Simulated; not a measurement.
# ErO4Bi2Br, a composed functional: a self-consistent calculation at fixed positions

Program: an electronic-structure code (development build), plane waves with its own PAW datasets. The cell is a slab in vacuum. It was generated, and needn't be a real material.

## Input

Lengths are in Å, energies in eV and positions fractional. Keys for the starting density, mixing and convergence are left out.

```yaml
crystal:
  lattice:
    - [3.680571, 0.0, 0.0]
    - [-0.032032, 9.503798, 0.0]
    - [0.0, 0.0, 19.68202805]
  atoms:
    - { symbol: Er, position: [0.010557, 0.941221, 0.48382622] }
    - { symbol: O, position: [0.502151, 0.810856, 0.45748718] }
    - { symbol: O, position: [0.994126, 0.745464, 0.54481697] }
    - { symbol: O, position: [0.522002, 0.066423, 0.51763337] }
    - { symbol: O, position: [0.018618, 0.142846, 0.43186607] }
    - { symbol: Bi, position: [0.507734, 0.625354, 0.52311631] }
    - { symbol: Bi, position: [0.503636, 0.24864, 0.44516698] }
    - { symbol: Br, position: [0.018243, 0.370496, 0.56813394] }
kpoints:
  mp_grid: { grid: [5, 2, 1], shift: [0.5, 0.0, 0.0] }
magnetization:
  spin_polarized: false
scf:
  occupations: { method: fermi_dirac }
  lower_state_search: "off"
hamiltonian:
  pseudopotentials: { kind: paw }
  xc: { exchange: rpw86, correlation: pbe }
efield:
  axis: 3
  dipole_correction: true
basis:
  ecutwfc: 420
```

## Result

- Free energy: -42229.3521 eV per cell, -5278.6690 eV per atom (its zero depends on the PAW datasets)
- Energy extrapolated to zero smearing: -42229.0903 eV per cell
- Valence electrons: 83
- k-points at the start of the run: 6
- Spin: not polarised

Electrons near each atom are the smooth valence density's integral over a sphere (radii in Å: Er 1.40, O 0.95, Bi 1.40, Br 1.40). The spheres may overlap, only waves up to 11 Å⁻¹ are summed, and the values aren't ionic charges.

| Atom | Electrons |
|---|---|
| Er 1 | 20.13 |
| O 2 | 5.64 |
| O 3 | 5.65 |
| O 4 | 5.60 |
| O 5 | 5.75 |
| Bi 6 | 12.73 |
| Bi 7 | 12.80 |
| Br 8 | 6.03 |

Long-wave Fourier components of the smooth valence density, as its integral over the cell times exp(-iG·r), in electrons:

| h k l | d, Å | Re | Im |
|---|---|---|---|
| 0 0 1 | 19.682 | -79.1 | -3.84 |
| 0 0 2 | 9.841 | 68.3 | 7.08 |
| 0 1 0 | 9.504 | 16.6 | 3.20 |
| 0 1 1 | 8.558 | -21.4 | -11.0 |
| 0 1 -1 | 8.558 | -11.5 | 2.40 |
| 0 1 2 | 6.836 | 25.1 | 19.4 |
| 0 1 -2 | 6.836 | 6.97 | -5.00 |
| 0 0 3 | 6.561 | -53.2 | -9.23 |
| 0 1 3 | 5.399 | -26.8 | -26.4 |
| 0 1 -3 | 5.399 | -3.66 | 4.88 |
| 0 0 4 | 4.920 | 36.8 | 10.0 |
| 0 2 0 | 4.752 | -5.09 | -0.03 |
| 0 2 1 | 4.619 | 3.98 | 2.73 |
| 0 2 -1 | 4.619 | 3.88 | -2.69 |

This state isn't known to be the ground state.
